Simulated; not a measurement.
# CdBa2, LDA with spin-orbit coupling: a self-consistent calculation at fixed positions

Program: an electronic-structure code (development build), plane waves with its own PAW datasets. The cell is strained, with displaced atoms. It was generated, and needn't be a real material.

## Input

Lengths are in Å, energies in eV and positions fractional. Keys for the starting density, mixing and convergence are left out.

```yaml
crystal:
  lattice:
    - [-0.01032, 4.274867, 0.002392]
    - [4.273185, -0.01032, -0.005417]
    - [2.14107, 2.128017, -7.590779]
  atoms:
    - { symbol: Cd, position: [0.052633, 0.948563, 0.01569] }
    - { symbol: Ba, position: [0.399213, 0.431355, 0.273675] }
    - { symbol: Ba, position: [0.588562, 0.681963, 0.770168] }
kpoints:
  mp_grid: { grid: [5, 5, 3], shift: [0.0, 0.5, 0.5] }
magnetization:
  noncollinear: true
  spin_orbit: true
scf:
  occupations: { method: fermi_dirac }
hamiltonian:
  pseudopotentials: { kind: paw_fr }
  xc: lda
basis:
  ecutwfc: 420
```

## Result

- Free energy: -19689.1850 eV per cell, -6563.0617 eV per atom (its zero depends on the PAW datasets)
- Energy extrapolated to zero smearing: -19689.1308 eV per cell
- Valence electrons: 40
- k-points at the start of the run: 38
- Spin: spinor wavefunctions, with every site's spin moment under 0.01 μB

Electrons near each atom are the smooth valence density's integral over a sphere (radii in Å: Cd 1.40, Ba 1.40). The spheres may overlap, only waves up to 11 Å⁻¹ are summed, and the values aren't ionic charges.

| Atom | Electrons |
|---|---|
| Cd 1 | 18.80 |
| Ba 2 | 7.35 |
| Ba 3 | 7.36 |

Long-wave Fourier components of the smooth valence density, as its integral over the cell times exp(-iG·r), in electrons:

| h k l | d, Å | Re | Im |
|---|---|---|---|
| 0 0 1 | 7.589 | 18.5 | -1.82 |
| 0 1 1 | 4.116 | 9.05 | 7.10 |
| 1 0 0 | 4.116 | 6.40 | -5.54 |
| 1 0 1 | 4.114 | 8.72 | -6.09 |
| 0 1 0 | 4.111 | 8.16 | 7.70 |
| 0 0 2 | 3.795 | 5.83 | -0.40 |
| 0 1 2 | 3.269 | 18.6 | -1.50 |
| 1 0 -1 | 3.267 | 18.2 | -2.51 |
| 1 0 2 | 3.264 | 18.6 | -8.70 |
| 0 1 -1 | 3.260 | 18.4 | 4.62 |
| 1 -1 0 | 3.030 | 17.0 | -5.64 |
| 1 1 1 | 3.015 | 19.5 | -4.39 |
| 1 -1 -1 | 2.816 | 11.7 | -6.26 |
| 1 -1 1 | 2.811 | 8.00 | -9.07 |

This state isn't known to be the ground state.
